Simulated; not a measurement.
# Hg4ClBr3S4Cu4, PBE: a self-consistent calculation at fixed positions

Program: an electronic-structure code (development build), plane waves with its own PAW datasets. The cell is a crystal's, with a point defect. It was generated, and needn't be a real material.

## Input

Lengths are in Å, energies in eV and positions fractional. Keys for the starting density, mixing and convergence are left out.

```yaml
crystal:
  lattice:
    - [9.740264, -0.029689, 0.016348]
    - [-0.027241, 8.964471, 0.014824]
    - [0.006759, 0.006679, 3.96002]
  atoms:
    - { symbol: Hg, position: [0.252607, 0.225224, 0.513217] }
    - { symbol: Hg, position: [0.748721, 0.778959, 0.531446] }
    - { symbol: Cl, position: [0.254385, 0.974946, 0.01378] }
    - { symbol: Br, position: [0.74595, 0.018671, 0.99819] }
    - { symbol: Hg, position: [0.514174, 0.506538, 0.506801] }
    - { symbol: Hg, position: [0.00598, 0.497976, 0.504808] }
    - { symbol: S, position: [0.482887, 0.246408, 0.489944] }
    - { symbol: S, position: [0.520778, 0.753047, 0.525399] }
    - { symbol: S, position: [0.994373, 0.758693, 0.511745] }
    - { symbol: S, position: [0.013725, 0.25497, 0.487424] }
    - { symbol: Br, position: [0.237233, 0.535197, 0.996679] }
    - { symbol: Br, position: [0.747249, 0.468165, 0.029942] }
    - { symbol: Cu, position: [0.571066, 0.202335, 0.015208] }
    - { symbol: Cu, position: [0.429202, 0.791543, 0.008051] }
    - { symbol: Cu, position: [0.074233, 0.782484, 0.992183] }
    - { symbol: Cu, position: [0.916619, 0.215137, 0.008386] }
kpoints:
  mp_grid: { grid: [2, 2, 5], shift: [0.0, 0.5, 0.5] }
magnetization:
  spin_polarized: false
scf:
  occupations: { method: fermi_dirac }
  lower_state_search: "off"
hamiltonian:
  pseudopotentials: { kind: paw }
  xc: pbe
basis:
  ecutwfc: 420
```

## Result

- Free energy: -94794.6547 eV per cell, -5924.6659 eV per atom (its zero depends on the PAW datasets)
- Energy extrapolated to zero smearing: -94794.6546 eV per cell
- Valence electrons: 208
- k-points at the start of the run: 10
- Spin: not polarised

Electrons near each atom are the smooth valence density's integral over a sphere (radii in Å: Hg 1.40, Cl 1.28, Br 1.40, S 1.32, Cu 1.40). The spheres may overlap, only waves up to 11 Å⁻¹ are summed, and the values aren't ionic charges.

| Atom | Electrons |
|---|---|
| Hg 1 | 18.72 |
| Hg 2 | 18.75 |
| Cl 3 | 6.23 |
| Br 4 | 6.19 |
| Hg 5 | 18.79 |
| Hg 6 | 18.85 |
| S 7 | 5.74 |
| S 8 | 5.85 |
| S 9 | 5.72 |
| S 10 | 5.78 |
| Br 11 | 6.09 |
| Br 12 | 6.09 |
| Cu 13 | 18.75 |
| Cu 14 | 18.66 |
| Cu 15 | 18.80 |
| Cu 16 | 18.67 |

Long-wave Fourier components of the smooth valence density, as its integral over the cell times exp(-iG·r), in electrons:

| h k l | d, Å | Re | Im |
|---|---|---|---|
| 1 0 0 | 9.740 | -1.10 | 1.65 |
| 0 1 0 | 8.964 | -12.8 | 1.11 |
| 1 -1 0 | 6.616 | -1.51 | 0.22 |
| 1 1 0 | 6.576 | -4.91 | -0.42 |
| 2 0 0 | 4.870 | 36.3 | -4.38 |
| 0 2 0 | 4.482 | -55.0 | -0.66 |
| 2 -1 0 | 4.290 | -30.9 | 2.95 |
| 2 1 0 | 4.268 | -22.7 | 6.69 |
| 1 -2 0 | 4.081 | -3.65 | -2.50 |
| 1 2 0 | 4.062 | 2.05 | 3.29 |
| 0 0 1 | 3.960 | 7.31 | 2.13 |
| 1 0 1 | 3.673 | -0.73 | 1.29 |
| 1 0 -1 | 3.664 | -0.10 | -1.74 |
| 0 1 1 | 3.627 | 34.1 | -0.20 |

This state isn't known to be the ground state.
